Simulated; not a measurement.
# MnAuSb, PBE: a self-consistent calculation at fixed positions

Program: an electronic-structure code (development build), plane waves with its own PAW datasets. The cell matches entry 1510238 of the Crystallography Open Database, at 1.044 times its volume per atom.

## Input

Lengths are in Å, energies in eV and positions fractional. Keys for the starting density, mixing and convergence are left out.

```yaml
crystal:
  lattice:
    - [0.0, 3.233162, 3.233162]
    - [3.233162, 0.0, 3.233162]
    - [3.233162, 3.233162, 0.0]
  atoms:
    - { symbol: Mn, position: [0.5, 0.5, 0.5] }
    - { symbol: Au, position: [0.25, 0.25, 0.25] }
    - { symbol: Sb, position: [0.0, 0.0, 0.0] }
kpoints:
  mp_grid: { grid: [5, 5, 5], shift: [0.0, 0.0, 0.0] }
magnetization:
  spin_polarized: false
scf:
  occupations: { method: fermi_dirac }
  lower_state_search: "off"
hamiltonian:
  pseudopotentials: { kind: paw }
  xc: pbe
basis:
  ecutwfc: 420
```

## Result

- Free energy: -23530.1791 eV per cell, -7843.3930 eV per atom (its zero depends on the PAW datasets)
- Energy extrapolated to zero smearing: -23530.0073 eV per cell
- Valence electrons: 49
- k-points at the start of the run: 10
- Spin: not polarised

Electrons near each atom are the smooth valence density's integral over a sphere (radii in Å: Mn 1.40, Au 1.40, Sb 1.40). The spheres may overlap, only waves up to 11 Å⁻¹ are summed, and the values aren't ionic charges.

| Atom | Electrons |
|---|---|
| Mn 1 | 14.05 |
| Au 2 | 17.95 |
| Sb 3 | 13.03 |

Long-wave Fourier components of the smooth valence density, as its integral over the cell times exp(-iG·r), in electrons:

| h k l | d, Å | Re | Im |
|---|---|---|---|
| 0 0 1 | 3.733 | -1.30 | -13.7 |
| 0 1 0 | 3.733 | -1.30 | -13.7 |
| 1 0 0 | 3.733 | -1.30 | -13.7 |
| 1 1 1 | 3.733 | -1.30 | 13.7 |
| 0 1 1 | 3.233 | 7.76 | 0.00 |
| 1 0 1 | 3.233 | 7.76 | 0.00 |
| 1 1 0 | 3.233 | 7.76 | 0.00 |
| 0 1 -1 | 2.286 | 24.0 | 0.00 |
| 1 0 -1 | 2.286 | 24.0 | 0.00 |
| 1 1 2 | 2.286 | 24.0 | 0.00 |
| 1 2 1 | 2.286 | 24.0 | 0.00 |
| 1 -1 0 | 2.286 | 24.0 | 0.00 |
| 2 1 1 | 2.286 | 24.0 | 0.00 |
| 0 1 2 | 1.950 | -1.69 | 6.64 |

This state isn't known to be the ground state.
